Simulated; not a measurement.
# S8Bi8Cl8, a composed functional: a self-consistent calculation at fixed positions

Program: an electronic-structure code (development build), plane waves with its own PAW datasets. The cell is disordered. It was generated, and needn't be a real material.

## Input

Lengths are in Å, energies in eV and positions fractional. Keys for the starting density, mixing and convergence are left out.

```yaml
crystal:
  lattice:
    - [8.180305, 0.720851, -0.453112]
    - [1.610238, 8.848701, 0.130075]
    - [0.010723, 2.478699, 9.221049]
  atoms:
    - { symbol: S, position: [0.919473, 0.459558, 0.081002] }
    - { symbol: S, position: [0.854263, 0.705082, 0.530202] }
    - { symbol: S, position: [0.168386, 0.565194, 0.374702] }
    - { symbol: S, position: [0.574413, 0.14333, 0.795468] }
    - { symbol: S, position: [0.279074, 0.076606, 0.492397] }
    - { symbol: S, position: [0.254617, 0.59051, 0.092677] }
    - { symbol: S, position: [0.704395, 0.270236, 0.533538] }
    - { symbol: S, position: [0.112931, 0.854445, 0.449406] }
    - { symbol: Bi, position: [0.46862, 0.595848, 0.5604] }
    - { symbol: Bi, position: [0.811672, 0.028753, 0.086975] }
    - { symbol: Bi, position: [0.526055, 0.670358, 0.891086] }
    - { symbol: Bi, position: [0.197492, 0.318968, 0.677292] }
    - { symbol: Bi, position: [0.512108, 0.213622, 0.27454] }
    - { symbol: Bi, position: [0.288463, 0.967684, 0.018956] }
    - { symbol: Bi, position: [0.022714, 0.005371, 0.717527] }
    - { symbol: Bi, position: [0.812075, 0.361504, 0.809138] }
    - { symbol: Cl, position: [0.568977, 0.546984, 0.244613] }
    - { symbol: Cl, position: [0.086756, 0.138626, 0.226593] }
    - { symbol: Cl, position: [0.836121, 0.676832, 0.245804] }
    - { symbol: Cl, position: [0.197237, 0.616615, 0.780653] }
    - { symbol: Cl, position: [0.869289, 0.726101, 0.835181] }
    - { symbol: Cl, position: [0.254646, 0.324691, 0.997381] }
    - { symbol: Cl, position: [0.972744, 0.351221, 0.388236] }
    - { symbol: Cl, position: [0.633911, 0.971215, 0.589358] }
kpoints:
  mp_grid: { grid: [3, 2, 2], shift: [0.5, 0.0, 0.0] }
magnetization:
  spin_polarized: false
scf:
  occupations: { method: cold, width: 0.0934 }
  lower_state_search: "off"
hamiltonian:
  pseudopotentials: { kind: paw }
  xc: { exchange: r2scan, correlation: pbesol }
basis:
  ecutwfc: 500
```

## Result

- Free energy: -115355.8242 eV per cell, -4806.4927 eV per atom (its zero depends on the PAW datasets)
- Energy extrapolated to zero smearing: -115355.8213 eV per cell
- Valence electrons: 224
- k-points at the start of the run: 8
- Spin: not polarised

Electrons near each atom are the smooth valence density's integral over a sphere (radii in Å: S 1.32, Bi 1.40, Cl 1.28). The spheres may overlap, only waves up to 11 Å⁻¹ are summed, and the values aren't ionic charges.

| Atom | Electrons |
|---|---|
| S 1 | 4.89 |
| S 2 | 4.87 |
| S 3 | 4.94 |
| S 4 | 5.03 |
| S 5 | 5.02 |
| S 6 | 4.93 |
| S 7 | 5.01 |
| S 8 | 4.93 |
| Bi 9 | 12.47 |
| Bi 10 | 12.52 |
| Bi 11 | 12.53 |
| Bi 12 | 12.50 |
| Bi 13 | 12.42 |
| Bi 14 | 12.55 |
| Bi 15 | 12.49 |
| Bi 16 | 12.61 |
| Cl 17 | 6.15 |
| Cl 18 | 6.14 |
| Cl 19 | 6.09 |
| Cl 20 | 6.19 |
| Cl 21 | 6.15 |
| Cl 22 | 6.19 |
| Cl 23 | 6.13 |
| Cl 24 | 6.12 |

Long-wave Fourier components of the smooth valence density, as its integral over the cell times exp(-iG·r), in electrons:

| h k l | d, Å | Re | Im |
|---|---|---|---|
| 0 0 1 | 9.141 | 4.84 | 17.7 |
| 0 1 0 | 8.311 | -5.43 | -11.6 |
| 1 0 0 | 7.888 | 3.34 | -3.59 |
| 0 1 1 | 7.279 | 3.61 | 0.02 |
| 1 1 0 | 6.750 | 9.72 | -7.70 |
| 1 0 -1 | 6.319 | -1.22 | -3.15 |
| 1 1 1 | 5.838 | 11.8 | -1.91 |
| 1 0 1 | 5.676 | 2.14 | 8.22 |
| 0 1 -1 | 5.422 | 14.1 | 7.74 |
| 1 1 -1 | 5.097 | -11.9 | -15.9 |
| 1 -1 0 | 5.054 | 13.5 | 5.26 |
| 1 -1 -1 | 4.966 | 9.28 | -2.51 |
| 0 1 2 | 4.603 | 1.82 | 1.55 |
| 0 0 2 | 4.571 | -7.99 | -7.54 |

This state isn't known to be the ground state.
